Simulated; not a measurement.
# Mn2Ti2O6, PBE +U: a self-consistent calculation at fixed positions

Program: an electronic-structure code (development build), plane waves with its own PAW datasets. The cell matches entry 9007673 of the Crystallography Open Database, at 1.034 times its volume per atom.

## Input

Lengths are in Å, energies in eV and positions fractional. Keys for the starting density, mixing and convergence are left out.

```yaml
crystal:
  lattice:
    - [2.59788434, 1.49988769, 4.81359304]
    - [-2.59788434, 1.49988769, 4.81359304]
    - [0.0, -2.99977538, 4.81359304]
  atoms:
    - { symbol: Mn, position: [0.36002, 0.36002, 0.36002], spin: 4.5 }
    - { symbol: Mn, position: [0.63998, 0.63998, 0.63998], spin: -4.5 }
    - { symbol: Ti, position: [0.14758, 0.14758, 0.14758], spin: 1.0 }
    - { symbol: Ti, position: [0.85242, 0.85242, 0.85242], spin: -1.0 }
    - { symbol: O, position: [0.56283, 0.95603, 0.21293], spin: 0.0 }
    - { symbol: O, position: [0.21293, 0.56283, 0.95603], spin: 0.0 }
    - { symbol: O, position: [0.95603, 0.21293, 0.56283], spin: 0.0 }
    - { symbol: O, position: [0.43717, 0.04397, 0.78707], spin: 0.0 }
    - { symbol: O, position: [0.78707, 0.43717, 0.04397], spin: 0.0 }
    - { symbol: O, position: [0.04397, 0.78707, 0.43717], spin: 0.0 }
kpoints:
  mp_grid: { grid: [4, 4, 4], shift: [0.5, 0.5, 0.5] }
magnetization:
  spin_polarized: true
scf:
  occupations: { method: fermi_dirac }
hamiltonian:
  pseudopotentials: { kind: paw }
  xc: pbe
  hubbard:
    projectors: all-electron-ortho-atomic
    sites: [{ species: Mn, l: d, u_eff: 4.37 }]
basis:
  ecutwfc: 420
```

## Result

- Free energy: -16209.2613 eV per cell, -1620.9261 eV per atom (its zero depends on the PAW datasets)
- Energy extrapolated to zero smearing: -16209.2613 eV per cell
- Valence electrons: 90
- k-points at the start of the run: 12
- Spin: collinear
- Total spin moment of the cell: about 0.0 μB

Electrons near each atom are the smooth valence density's integral over a sphere (radii in Å: Mn 1.40, Ti 1.40, O 0.95). The spheres may overlap, only waves up to 11 Å⁻¹ are summed, and the values aren't ionic charges. The spin moments are the program's own, from other spheres that don't overlap.

| Atom | Electrons | Spin moment, μB |
|---|---|---|
| Mn 1 | 14.06 | 4.18 |
| Mn 2 | 14.06 | -4.18 |
| Ti 3 | 11.86 | -0.01 |
| Ti 4 | 11.86 | 0.01 |
| O 5 | 5.73 | 0.00 |
| O 6 | 5.73 | 0.00 |
| O 7 | 5.73 | 0.00 |
| O 8 | 5.73 | 0.00 |
| O 9 | 5.73 | 0.00 |
| O 10 | 5.73 | 0.00 |

Long-wave Fourier components of the smooth valence density, as its integral over the cell times exp(-iG·r), in electrons:

| h k l | d, Å | Re | Im |
|---|---|---|---|
| 1 1 1 | 4.814 | 0.68 | 0.00 |
| 0 0 1 | 4.296 | -1.84 | 0.00 |
| 0 1 0 | 4.296 | -1.84 | 0.00 |
| 1 0 0 | 4.296 | -1.84 | 0.00 |
| 0 1 1 | 3.819 | -12.5 | 0.00 |
| 1 1 0 | 3.819 | -12.5 | 0.00 |
| 1 0 1 | 3.819 | -12.5 | 0.00 |
| 1 1 2 | 2.816 | -27.5 | 0.00 |
| 1 2 1 | 2.816 | -27.5 | 0.00 |
| 2 1 1 | 2.816 | -27.5 | 0.00 |
| 1 0 -1 | 2.598 | 20.0 | 0.00 |
| 0 1 -1 | 2.598 | 20.0 | 0.00 |
| 1 -1 0 | 2.598 | 20.0 | 0.00 |
| 1 2 2 | 2.431 | 3.19 | 0.00 |

This state isn't known to be the ground state.
